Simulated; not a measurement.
# Rh2Sm2, PBE: a self-consistent calculation at fixed positions

Program: an electronic-structure code (development build), plane waves with its own PAW datasets. The cell matches entry 2310183 of the Crystallography Open Database, at 0.990 times its volume per atom.

## Input

Lengths are in Å, energies in eV and positions fractional. Keys for the starting density, mixing and convergence are left out.

```yaml
crystal:
  lattice:
    - [3.4522078, 0.0, 3.4522078]
    - [0.0, 3.4522078, 0.0]
    - [3.4522078, 0.0, -3.4522078]
  atoms:
    - { symbol: Rh, position: [0.0, 0.0, 0.0], spin: 1.0 }
    - { symbol: Rh, position: [0.5, 0.0, 0.5], spin: 1.0 }
    - { symbol: Sm, position: [0.0, 0.5, 0.5], spin: 5.0 }
    - { symbol: Sm, position: [0.5, 0.5, 0.0], spin: 5.0 }
kpoints:
  mp_grid: { grid: [4, 5, 4], shift: [0.5, 0.5, 0.5] }
magnetization:
  spin_polarized: true
scf:
  occupations: { method: fermi_dirac, width: 0.0334 }
hamiltonian:
  pseudopotentials: { kind: paw }
  xc: pbe
basis:
  ecutwfc: 420
```

## Result

- Free energy: -29296.5136 eV per cell, -7324.1284 eV per atom (its zero depends on the PAW datasets)
- Energy extrapolated to zero smearing: -29296.4814 eV per cell
- Valence electrons: 66
- k-points at the start of the run: 40 (the crystal's symmetry wasn't imposed)
- Spin: collinear
- Total spin moment of the cell: about 11.1 μB

Electrons near each atom are the smooth valence density's integral over a sphere (radii in Å: Rh 1.40, Sm 1.40). The spheres may overlap, only waves up to 11 Å⁻¹ are summed, and the values aren't ionic charges. The spin moments are the program's own, from other spheres that don't overlap.

| Atom | Electrons | Spin moment, μB |
|---|---|---|
| Rh 1 | 16.22 | -0.10 |
| Rh 2 | 16.22 | -0.12 |
| Sm 3 | 13.89 | 5.46 |
| Sm 4 | 13.89 | 5.46 |

Long-wave Fourier components of the smooth valence density, as its integral over the cell times exp(-iG·r), in electrons:

| h k l | d, Å | Re | Im |
|---|---|---|---|
| 1 0 1 | 3.452 | 4.16 | 0.00 |
| 0 1 0 | 3.452 | 4.19 | 0.00 |
| 1 0 -1 | 3.452 | 4.16 | 0.00 |
| 0 0 2 | 2.441 | 31.3 | 0.00 |
| 1 1 1 | 2.441 | 31.3 | 0.00 |
| 1 1 -1 | 2.441 | 31.3 | 0.00 |
| 1 -1 1 | 2.441 | 31.3 | 0.00 |
| 1 -1 -1 | 2.441 | 31.3 | 0.00 |
| 2 0 0 | 2.441 | 31.3 | 0.00 |
| 0 1 2 | 1.993 | 2.94 | 0.00 |
| 0 1 -2 | 1.993 | 2.94 | 0.00 |
| 2 1 0 | 1.993 | 2.94 | 0.00 |
| 2 -1 0 | 1.993 | 2.94 | 0.00 |
| 2 0 2 | 1.726 | 17.8 | 0.00 |

This state isn't known to be the ground state. An open f shell has many self-consistent states, and a run often ends in a higher one.
